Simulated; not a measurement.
# Cu2, RPBE with spin-orbit coupling: a self-consistent calculation at fixed positions

Program: an electronic-structure code (development build), plane waves with its own PAW datasets. The cell is a known structure type with other elements put in, then strained and with its atoms displaced. It was generated, and needn't be a real material.

## Input

Lengths are in Å, energies in eV and positions fractional. Keys for the starting density, mixing and convergence are left out.

```yaml
crystal:
  lattice:
    - [1.236223, 2.21785, 0.013553]
    - [-1.321577, 2.267129, 0.017851]
    - [-0.006801, 0.028692, 4.07971]
  atoms:
    - { symbol: Cu, position: [0.362312, 0.331209, 0.234092], spin: 1, spin_axis: [-0.00167, 0.00703, 0.99997] }
    - { symbol: Cu, position: [0.610719, 0.668994, 0.750037], spin: 1, spin_axis: [-0.00167, 0.00703, 0.99997] }
kpoints:
  mp_grid: { grid: [8, 8, 5], shift: [0.5, 0.0, 0.5] }
magnetization:
  noncollinear: true
  spin_orbit: true
scf:
  occupations: { method: methfessel_paxton, width: 0.1039 }
hamiltonian:
  pseudopotentials: { kind: paw_fr }
  xc: rpbe
basis:
  ecutwfc: 420
```

## Result

- Free energy: -13261.3663 eV per cell, -6630.6831 eV per atom (its zero depends on the PAW datasets)
- Energy extrapolated to zero smearing: -13261.3663 eV per cell
- Valence electrons: 38
- k-points at the start of the run: 160
- Spin: spinor wavefunctions, with every site's spin moment under 0.01 μB

Electrons near each atom are the smooth valence density's integral over a sphere (radii in Å: Cu 1.40). The spheres may overlap, only waves up to 11 Å⁻¹ are summed, and the values aren't ionic charges.

| Atom | Electrons |
|---|---|
| Cu 1 | 18.88 |
| Cu 2 | 18.88 |

Long-wave Fourier components of the smooth valence density, as its integral over the cell times exp(-iG·r), in electrons:

| h k l | d, Å | Re | Im |
|---|---|---|---|
| 0 0 1 | 4.079 | 1.64 | 0.08 |
| 0 1 0 | 2.258 | -12.1 | 0.01 |
| 1 1 0 | 2.241 | -6.56 | -0.55 |
| 1 0 0 | 2.185 | -17.2 | -1.46 |
| 0 0 2 | 2.040 | -22.8 | -2.28 |
| 0 1 1 | 1.984 | -20.2 | -0.99 |
| 1 1 1 | 1.976 | 21.1 | 2.85 |
| 0 1 -1 | 1.968 | 18.9 | -0.96 |
| 1 1 -1 | 1.953 | -21.7 | -0.74 |
| 1 0 1 | 1.929 | -16.1 | -2.19 |
| 1 0 -1 | 1.923 | 14.6 | 0.51 |
| 0 1 2 | 1.521 | 6.93 | 0.69 |
| 1 1 2 | 1.519 | 6.24 | 1.16 |
| 0 1 -2 | 1.506 | 9.85 | -0.99 |

This state isn't known to be the ground state.
